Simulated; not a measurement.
# Ag6Yb10, r2SCAN: a self-consistent calculation at fixed positions

Program: an electronic-structure code (development build), plane waves with its own PAW datasets. The cell matches entry 1510043 of the Crystallography Open Database, at 1.002 times its volume per atom.

## Input

Lengths are in Å, energies in eV and positions fractional. Keys for the starting density, mixing and convergence are left out.

```yaml
crystal:
  lattice:
    - [-3.97419899, 3.97419899, 7.44649398]
    - [3.97419899, -3.97419899, 7.44649398]
    - [3.97419899, 3.97419899, -7.44649398]
  atoms:
    - { symbol: Ag, position: [0.878, 0.378, 0.256] }
    - { symbol: Ag, position: [0.378, 0.122, 0.5] }
    - { symbol: Ag, position: [0.122, 0.622, 0.744] }
    - { symbol: Ag, position: [0.622, 0.878, 0.5] }
    - { symbol: Yb, position: [0.0, 0.0, 0.0] }
    - { symbol: Yb, position: [0.5, 0.5, 0.0] }
    - { symbol: Ag, position: [0.25, 0.25, 0.0] }
    - { symbol: Ag, position: [0.75, 0.75, 0.0] }
    - { symbol: Yb, position: [0.814, 0.314, 0.828] }
    - { symbol: Yb, position: [0.314, 0.486, 0.5] }
    - { symbol: Yb, position: [0.486, 0.986, 0.172] }
    - { symbol: Yb, position: [0.986, 0.814, 0.5] }
    - { symbol: Yb, position: [0.686, 0.514, 0.5] }
    - { symbol: Yb, position: [0.186, 0.686, 0.172] }
    - { symbol: Yb, position: [0.014, 0.186, 0.5] }
    - { symbol: Yb, position: [0.514, 0.014, 0.828] }
kpoints:
  mp_grid: { grid: [3, 3, 3], shift: [0.0, 0.0, 0.0] }
magnetization:
  spin_polarized: false
scf:
  occupations: { method: fermi_dirac }
  lower_state_search: standard
hamiltonian:
  pseudopotentials: { kind: paw }
  xc: r2scan
basis:
  ecutwfc: 500
```

## Result

- Free energy: -183686.6190 eV per cell, -11480.4137 eV per atom (its zero depends on the PAW datasets)
- Energy extrapolated to zero smearing: -183686.1203 eV per cell
- Valence electrons: 354
- k-points at the start of the run: 6
- Spin: not polarised

Electrons near each atom are the smooth valence density's integral over a sphere (radii in Å: Ag 1.40, Yb 1.40). The spheres may overlap, only waves up to 11 Å⁻¹ are summed, and the values aren't ionic charges.

| Atom | Electrons |
|---|---|
| Ag 1 | 18.15 |
| Ag 2 | 18.15 |
| Ag 3 | 18.15 |
| Ag 4 | 18.15 |
| Yb 5 | 21.98 |
| Yb 6 | 21.98 |
| Ag 7 | 18.03 |
| Ag 8 | 18.03 |
| Yb 9 | 21.94 |
| Yb 10 | 21.94 |
| Yb 11 | 21.94 |
| Yb 12 | 21.94 |
| Yb 13 | 21.94 |
| Yb 14 | 21.94 |
| Yb 15 | 21.94 |
| Yb 16 | 21.94 |

Long-wave Fourier components of the smooth valence density, as its integral over the cell times exp(-iG·r), in electrons:

| h k l | d, Å | Re | Im |
|---|---|---|---|
| 1 1 -1 | 7.447 | 24.9 | 0.00 |
| 0 0 1 | 5.620 | -3.68 | 0.00 |
| 1 -1 0 | 5.620 | -3.68 | 0.00 |
| 0 2 -1 | 4.486 | -11.7 | 0.00 |
| 1 1 0 | 4.486 | -11.7 | 0.00 |
| 1 1 -2 | 4.486 | -11.7 | 0.00 |
| 2 0 -1 | 4.486 | -11.7 | 0.00 |
| 1 -1 1 | 3.974 | -1.15 | 0.00 |
| 1 -1 -1 | 3.974 | -1.15 | 0.00 |
| 2 2 -2 | 3.723 | 4.84 | 0.00 |
| 0 2 0 | 3.506 | 30.3 | 0.00 |
| 0 2 -2 | 3.506 | 30.3 | 0.00 |
| 2 0 0 | 3.506 | 30.3 | 0.00 |
| 2 0 -2 | 3.506 | 30.3 | 0.00 |

This state isn't known to be the ground state.
